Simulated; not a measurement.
# Mg3DyB2, BLYP: a self-consistent calculation at fixed positions

Program: an electronic-structure code (development build), plane waves with its own PAW datasets. The cell is a known structure type with other elements put in, at an estimated volume. It was generated, and needn't be a real material.

## Input

Lengths are in Å, energies in eV and positions fractional. Keys for the starting density, mixing and convergence are left out.

```yaml
crystal:
  lattice:
    - [2.758469, 4.777806, 0.0]
    - [-2.758469, 4.777806, 0.0]
    - [0.0, 0.0, 3.106725]
  atoms:
    - { symbol: Mg, position: [0.5, 0.5, 0.5] }
    - { symbol: Mg, position: [0.5, 0.0, 0.5] }
    - { symbol: Mg, position: [0.0, 0.5, 0.5] }
    - { symbol: Dy, position: [0.0, 0.0, 0.0] }
    - { symbol: B, position: [0.3333, 0.3334, 0.0] }
    - { symbol: B, position: [0.6666, 0.6667, 0.0] }
kpoints:
  mp_grid: { grid: [4, 4, 6], shift: [0.0, 0.0, 0.5] }
magnetization:
  spin_polarized: false
scf:
  occupations: { method: methfessel_paxton, width: 0.0481 }
  lower_state_search: "off"
hamiltonian:
  pseudopotentials: { kind: paw }
  xc: blyp
basis:
  ecutwfc: 420
```

## Result

- Free energy: -16712.8237 eV per cell, -2785.4706 eV per atom (its zero depends on the PAW datasets)
- Energy extrapolated to zero smearing: -16712.8237 eV per cell
- Valence electrons: 56
- k-points at the start of the run: 21
- Spin: not polarised

Electrons near each atom are the smooth valence density's integral over a sphere (radii in Å: Mg 1.40, Dy 1.40, B 1.15). The spheres may overlap, only waves up to 11 Å⁻¹ are summed, and the values aren't ionic charges.

| Atom | Electrons |
|---|---|
| Mg 1 | 9.64 |
| Mg 2 | 9.65 |
| Mg 3 | 9.65 |
| Dy 4 | 18.11 |
| B 5 | 2.81 |
| B 6 | 2.81 |

Long-wave Fourier components of the smooth valence density, as its integral over the cell times exp(-iG·r), in electrons:

| h k l | d, Å | Re | Im |
|---|---|---|---|
| 0 1 0 | 4.778 | 5.41 | 0.00 |
| 1 0 0 | 4.778 | 5.41 | 0.00 |
| 1 1 0 | 4.778 | 5.41 | 0.00 |
| 0 0 1 | 3.107 | -5.59 | 0.00 |
| 1 -1 0 | 2.759 | 7.63 | 0.00 |
| 1 2 0 | 2.759 | 7.63 | 0.00 |
| 2 1 0 | 2.759 | 7.63 | 0.00 |
| 0 1 1 | 2.604 | 16.9 | 0.00 |
| 0 1 -1 | 2.604 | 16.9 | 0.00 |
| 1 0 1 | 2.604 | 16.9 | 0.00 |
| 1 0 -1 | 2.604 | 16.9 | 0.00 |
| 1 1 1 | 2.604 | 16.9 | 0.00 |
| 1 1 -1 | 2.604 | 16.9 | 0.00 |
| 0 2 0 | 2.389 | 28.7 | 0.00 |

A later search on this cell and these settings reached a state 11 meV per atom lower, so the state above isn't the ground state.
